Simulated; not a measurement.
# NiSnF6, r2SCAN +U: a self-consistent calculation at fixed positions

Program: an electronic-structure code (development build), plane waves with its own PAW datasets. The cell is strained, with displaced atoms. It was generated, and needn't be a real material.

## Input

Lengths are in Å, energies in eV and positions fractional. Keys for the starting density, mixing and convergence are left out.

```yaml
crystal:
  lattice:
    - [2.717544, 4.460346, 0.079447]
    - [-2.542027, 4.359011, 0.25807]
    - [-2.75959, 1.592743, 4.355465]
  atoms:
    - { symbol: Ni, position: [0.504213, 0.970443, 0.561493] }
    - { symbol: Sn, position: [0.999122, 0.995695, 0.975923] }
    - { symbol: F, position: [0.406729, 0.633575, 0.212829] }
    - { symbol: F, position: [0.032379, 0.186018, 0.25864] }
    - { symbol: F, position: [0.785056, 0.790744, 0.231696] }
    - { symbol: F, position: [0.63591, 0.37414, 0.796804] }
    - { symbol: F, position: [0.965957, 0.840607, 0.771215] }
    - { symbol: F, position: [0.189519, 0.202819, 0.786503] }
kpoints:
  mp_grid: { grid: [4, 5, 4], shift: [0.5, 0.0, 0.0] }
magnetization:
  spin_polarized: true
scf:
  occupations: { method: fermi_dirac }
hamiltonian:
  pseudopotentials: { kind: paw }
  xc: r2scan
  hubbard:
    projectors: all-electron-ortho-atomic
    sites: [{ species: Ni, l: d, u_eff: 4.93 }]
basis:
  ecutwfc: 500
```

## Result

- Free energy: -16736.9247 eV per cell, -2092.1156 eV per atom (its zero depends on the PAW datasets)
- Energy extrapolated to zero smearing: -16736.9247 eV per cell
- Valence electrons: 74
- k-points at the start of the run: 40
- Spin: collinear
- Total spin moment of the cell: about 2.0 μB

Electrons near each atom are the smooth valence density's integral over a sphere (radii in Å: Ni 1.38, Sn 1.40, F 0.96). The spheres may overlap, only waves up to 11 Å⁻¹ are summed, and the values aren't ionic charges. The spin moments are the program's own, from other spheres that don't overlap.

| Atom | Electrons | Spin moment, μB |
|---|---|---|
| Ni 1 | 16.36 | 1.85 |
| Sn 2 | 15.36 | 0.00 |
| F 3 | 6.85 | 0.01 |
| F 4 | 6.69 | 0.02 |
| F 5 | 6.78 | 0.01 |
| F 6 | 7.00 | 0.01 |
| F 7 | 6.91 | 0.01 |
| F 8 | 6.93 | 0.01 |

Eigenvalues of the Hubbard occupation matrices (spin up; spin down):

- Ni 1 3d: 1.00 1.00 1.00 1.00 1.00; 0.04 0.06 1.00 1.00 1.00

Long-wave Fourier components of the smooth valence density, as the integral over the cell of the density times exp(-iG·r), in electrons:

| h k l | d, Å | Re | Im |
|---|---|---|---|
| 0 1 1 | 4.312 | 3.60 | 5.84 |
| 1 0 0 | 4.284 | 1.80 | 2.05 |
| 0 0 1 | 4.192 | 1.91 | 6.69 |
| 1 1 0 | 4.048 | 0.38 | -5.31 |
| 1 0 -1 | 3.749 | 20.2 | 2.04 |
| 1 1 1 | 3.749 | 18.5 | 0.28 |
| 0 1 0 | 3.452 | 23.3 | 2.62 |
| 0 1 2 | 2.697 | 22.8 | -4.00 |
| 1 -1 -1 | 2.623 | 4.24 | 0.53 |
| 2 1 0 | 2.607 | 4.55 | 2.87 |
| 1 0 1 | 2.568 | 18.3 | -2.07 |
| 1 2 1 | 2.512 | 10.3 | 1.01 |
| 1 1 -1 | 2.464 | 23.3 | 4.14 |
| 1 -1 -2 | 2.301 | -23.4 | -11.2 |

This state isn't known to be the ground state.
